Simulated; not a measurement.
# S2LuRb, a composed functional: a self-consistent calculation at fixed positions

Program: an electronic-structure code (development build), plane waves with its own PAW datasets. The cell is a known structure type with other elements put in, then strained and with its atoms displaced. It was generated, and needn't be a real material.

## Input

Lengths are in Å, energies in eV and positions fractional. Keys for the starting density, mixing and convergence are left out.

```yaml
crystal:
  lattice:
    - [4.048277, -0.0131, -0.022485]
    - [-2.035484, 3.456287, -0.017702]
    - [-0.035297, -2.363529, 7.653754]
  atoms:
    - { symbol: S, position: [0.228164, 0.490268, 0.700933] }
    - { symbol: S, position: [0.840203, 0.600513, 0.30117] }
    - { symbol: Lu, position: [0.471686, 0.001476, 0.493937] }
    - { symbol: Rb, position: [0.005285, 0.979664, 0.980526] }
kpoints:
  mp_grid: { grid: [5, 6, 3], shift: [0.5, 0.5, 0.5] }
magnetization:
  spin_polarized: false
scf:
  occupations: { method: gaussian, width: 0.0152 }
  lower_state_search: "off"
hamiltonian:
  pseudopotentials: { kind: paw }
  xc: { exchange: r2scan, correlation: pbesol }
basis:
  ecutwfc: 500
```

## Result

- Free energy: -19865.6955 eV per cell, -4966.4239 eV per atom (its zero depends on the PAW datasets)
- Energy extrapolated to zero smearing: -19865.6955 eV per cell
- Valence electrons: 46
- k-points at the start of the run: 45
- Spin: not polarised

Electrons near each atom are the smooth valence density's integral over a sphere (radii in Å: S 1.32, Lu 1.40, Rb 1.40). The spheres may overlap, only waves up to 11 Å⁻¹ are summed, and the values aren't ionic charges.

| Atom | Electrons |
|---|---|
| S 1 | 5.43 |
| S 2 | 5.47 |
| Lu 3 | 22.76 |
| Rb 4 | 7.51 |

Long-wave Fourier components of the smooth valence density, as its integral over the cell times exp(-iG·r), in electrons:

| h k l | d, Å | Re | Im |
|---|---|---|---|
| 0 0 1 | 7.633 | -18.8 | 0.10 |
| 0 0 2 | 3.817 | 18.3 | 2.84 |
| 1 -1 0 | 3.462 | -13.3 | -4.23 |
| 1 0 0 | 3.432 | -10.9 | -3.94 |
| 0 1 -1 | 3.419 | -13.7 | 0.95 |
| 1 0 -1 | 3.348 | 16.4 | 3.18 |
| 1 -1 1 | 3.347 | 16.4 | 3.50 |
| 0 1 0 | 3.288 | 17.0 | 2.11 |
| 1 -1 -1 | 2.989 | 26.1 | 1.79 |
| 0 1 -2 | 2.977 | 26.1 | -3.33 |
| 1 0 1 | 2.951 | 24.6 | 3.05 |
| 1 0 -2 | 2.796 | -11.5 | -3.01 |
| 1 -1 2 | 2.780 | -9.29 | -3.82 |
| 0 1 1 | 2.733 | -10.0 | -0.40 |

This state isn't known to be the ground state.
